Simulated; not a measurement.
# KPtY2O5, PBE: a self-consistent calculation at fixed positions

Program: an electronic-structure code (development build), plane waves with its own PAW datasets. The cell is a known structure type with other elements put in, at an estimated volume. It was generated, and needn't be a real material.

## Input

Lengths are in Å, energies in eV and positions fractional. Keys for the starting density, mixing and convergence are left out.

```yaml
crystal:
  lattice:
    - [0.0, 5.892833, 0.0]
    - [3.845531, 0.0, 0.0]
    - [1.922765, 2.946417, -5.785525]
  atoms:
    - { symbol: K, position: [0.0, 0.0, 0.0] }
    - { symbol: Pt, position: [0.5, 0.5, 0.0] }
    - { symbol: "Y", position: [0.7025, 0.2025, 0.595] }
    - { symbol: "Y", position: [0.2975, 0.7975, 0.405] }
    - { symbol: O, position: [0.111, 0.3512, 0.2976] }
    - { symbol: O, position: [0.5914, 0.3512, 0.2976] }
    - { symbol: O, position: [0.889, 0.6488, 0.7024] }
    - { symbol: O, position: [0.4086, 0.6488, 0.7024] }
    - { symbol: O, position: [0.5, 0.0, 0.0] }
kpoints:
  mp_grid: { grid: [4, 5, 3], shift: [0.0, 0.5, 0.0] }
magnetization:
  spin_polarized: false
scf:
  occupations: { method: gaussian, width: 0.0477 }
  lower_state_search: "off"
hamiltonian:
  pseudopotentials: { kind: paw }
  xc: pbe
basis:
  ecutwfc: 420
```

## Result

- Free energy: -24602.2186 eV per cell, -2733.5798 eV per atom (its zero depends on the PAW datasets)
- Energy extrapolated to zero smearing: -24602.2154 eV per cell
- Valence electrons: 79
- k-points at the start of the run: 31
- Spin: not polarised

Electrons near each atom are the smooth valence density's integral over a sphere (radii in Å: K 1.40, Pt 1.40, Y 1.40, O 0.95). The spheres may overlap, only waves up to 11 Å⁻¹ are summed, and the values aren't ionic charges.

| Atom | Electrons |
|---|---|
| K 1 | 7.85 |
| Pt 2 | 17.34 |
| Y 3 | 8.92 |
| Y 4 | 8.92 |
| O 5 | 5.62 |
| O 6 | 5.61 |
| O 7 | 5.62 |
| O 8 | 5.61 |
| O 9 | 5.88 |

Long-wave Fourier components of the smooth valence density, as its integral over the cell times exp(-iG·r), in electrons:

| h k l | d, Å | Re | Im |
|---|---|---|---|
| 0 0 1 | 5.785 | 7.64 | 0.00 |
| 1 0 0 | 5.251 | -18.9 | 0.00 |
| 1 0 1 | 5.251 | -18.9 | 0.00 |
| 0 1 0 | 3.649 | -9.85 | 0.00 |
| 0 1 1 | 3.649 | -9.85 | 0.00 |
| 1 0 2 | 3.227 | -0.69 | 0.00 |
| 1 0 -1 | 3.227 | -0.68 | 0.00 |
| 1 1 1 | 3.220 | 1.78 | 0.00 |
| 1 -1 0 | 3.220 | 1.78 | 0.00 |
| 2 0 1 | 2.946 | 12.4 | 0.00 |
| 0 0 2 | 2.893 | 8.81 | 0.00 |
| 1 1 0 | 2.814 | 18.3 | 0.00 |
| 1 1 2 | 2.814 | 18.3 | 0.00 |
| 1 -1 1 | 2.814 | 18.3 | 0.00 |

This state isn't known to be the ground state.
